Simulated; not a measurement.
# SmAu2, r2SCAN: a self-consistent calculation at fixed positions

Program: an electronic-structure code (development build), plane waves with its own PAW datasets. The system is an isolated atom, molecule or cluster in a periodic box.

## Input

Lengths are in Å, energies in eV and positions fractional. Keys for the starting density, mixing and convergence are left out.

```yaml
crystal:
  lattice:
    - [11.485863, 0.0, 0.0]
    - [0.0, 11.485863, 0.0]
    - [0.0, 0.0, 11.485863]
  atoms:
    - { symbol: Sm, position: [0.5, 0.5, 0.5], spin: 5 }
    - { symbol: Au, position: [0.360076588, 0.646954033, 0.66631248] }
    - { symbol: Au, position: [0.360076588, 0.646954033, 0.33368752] }
kpoints:
  mp_grid: { grid: [1, 1, 1], shift: [0.0, 0.0, 0.0] }
magnetization:
  spin_polarized: true
scf:
  occupations: { method: cold, width: 0.0555 }
hamiltonian:
  pseudopotentials: { kind: paw }
  xc: r2scan
total_charge: -1
basis:
  ecutwfc: 500
```

## Result

- Free energy: -34583.7109 eV per cell, -11527.9036 eV per atom (its zero depends on the PAW datasets)
- Energy extrapolated to zero smearing: -34583.7109 eV per cell
- Valence electrons: 55
- k-points at the start of the run: 1
- Spin: collinear
- Total spin moment of the cell: about 7.0 μB

Electrons near each atom are the smooth valence density's integral over a sphere (radii in Å: Sm 1.40, Au 1.40). The spheres may overlap, only waves up to 11 Å⁻¹ are summed, and the values aren't ionic charges. The spin moments are the program's own, from other spheres that don't overlap.

| Atom | Electrons | Spin moment, μB |
|---|---|---|
| Sm 1 | 13.73 | 5.97 |
| Au 2 | 17.77 | -0.01 |
| Au 3 | 17.77 | -0.01 |

Long-wave Fourier components of the smooth valence density, as its integral over the cell times exp(-iG·r), in electrons:

| h k l | d, Å | Re | Im |
|---|---|---|---|
| 0 0 1 | 11.486 | -33.8 | 0.00 |
| 0 1 0 | 11.486 | -37.6 | 29.8 |
| 1 0 0 | 11.486 | -38.9 | -28.7 |
| 0 1 1 | 8.122 | 25.1 | -14.3 |
| 0 1 -1 | 8.122 | 25.1 | -14.3 |
| 1 0 1 | 8.122 | 25.7 | 13.8 |
| 1 0 -1 | 8.122 | 25.7 | 13.8 |
| 1 1 0 | 8.122 | 50.3 | -1.59 |
| 1 -1 0 | 8.122 | 5.84 | 35.0 |
| 1 1 1 | 6.631 | -31.0 | 0.77 |
| 1 1 -1 | 6.631 | -31.0 | 0.77 |
| 1 -1 1 | 6.631 | -9.39 | -16.8 |
| 1 -1 -1 | 6.631 | -9.39 | -16.8 |
| 0 0 2 | 5.743 | -3.69 | 0.00 |

A later search on this cell and these settings reached a state 1.2 meV per atom lower, so the state above isn't the ground state.
